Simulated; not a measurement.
# SnLuAu, PBE: a self-consistent calculation at fixed positions

Program: an electronic-structure code (development build), plane waves with its own PAW datasets. The cell is strained, with displaced atoms. It was generated, and needn't be a real material.

## Input

Lengths are in Å, energies in eV and positions fractional. Keys for the starting density, mixing and convergence are left out.

```yaml
crystal:
  lattice:
    - [-0.076344, 3.1955, 3.111972]
    - [3.235571, -0.097157, 3.132785]
    - [3.407046, 3.387789, -0.268632]
  atoms:
    - { symbol: Sn, position: [0.955146, 0.965348, 0.915666] }
    - { symbol: Lu, position: [0.572211, 0.458555, 0.501874] }
    - { symbol: Au, position: [0.271243, 0.3243, 0.181795] }
kpoints:
  mp_grid: { grid: [5, 5, 5], shift: [0.5, 0.0, 0.0] }
magnetization:
  spin_polarized: false
scf:
  occupations: { method: fermi_dirac }
  lower_state_search: "off"
hamiltonian:
  pseudopotentials: { kind: paw }
  xc: pbe
basis:
  ecutwfc: 420
```

## Result

- Free energy: -33906.7453 eV per cell, -11302.2484 eV per atom (its zero depends on the PAW datasets)
- Energy extrapolated to zero smearing: -33906.7304 eV per cell
- Valence electrons: 58
- k-points at the start of the run: 63
- Spin: not polarised

Electrons near each atom are the smooth valence density's integral over a sphere (radii in Å: Sn 1.40, Lu 1.40, Au 1.40). The spheres may overlap, only waves up to 11 Å⁻¹ are summed, and the values aren't ionic charges.

| Atom | Electrons |
|---|---|
| Sn 1 | 12.47 |
| Lu 2 | 22.99 |
| Au 3 | 18.09 |

Long-wave Fourier components of the smooth valence density, as the integral over the cell of the density times exp(-iG·r), in electrons:

| h k l | d, Å | Re | Im |
|---|---|---|---|
| 0 0 1 | 4.076 | -5.06 | -7.76 |
| 0 1 0 | 3.806 | -15.4 | -15.4 |
| 1 0 0 | 3.772 | -9.78 | -2.56 |
| 1 1 1 | 3.654 | -11.4 | 25.4 |
| 0 1 1 | 3.352 | 11.4 | 11.1 |
| 1 0 1 | 3.330 | 10.1 | -5.43 |
| 1 1 0 | 3.241 | 14.9 | 7.77 |
| 0 1 -1 | 2.429 | 26.4 | -5.30 |
| 1 0 -1 | 2.420 | 27.6 | -12.9 |
| 1 1 2 | 2.390 | 23.2 | 5.56 |
| 1 -1 0 | 2.335 | 25.5 | -6.13 |
| 1 2 1 | 2.249 | 22.7 | 1.48 |
| 2 1 1 | 2.228 | 20.4 | -5.24 |
| 0 1 2 | 2.088 | -14.0 | 9.09 |

This state isn't known to be the ground state.
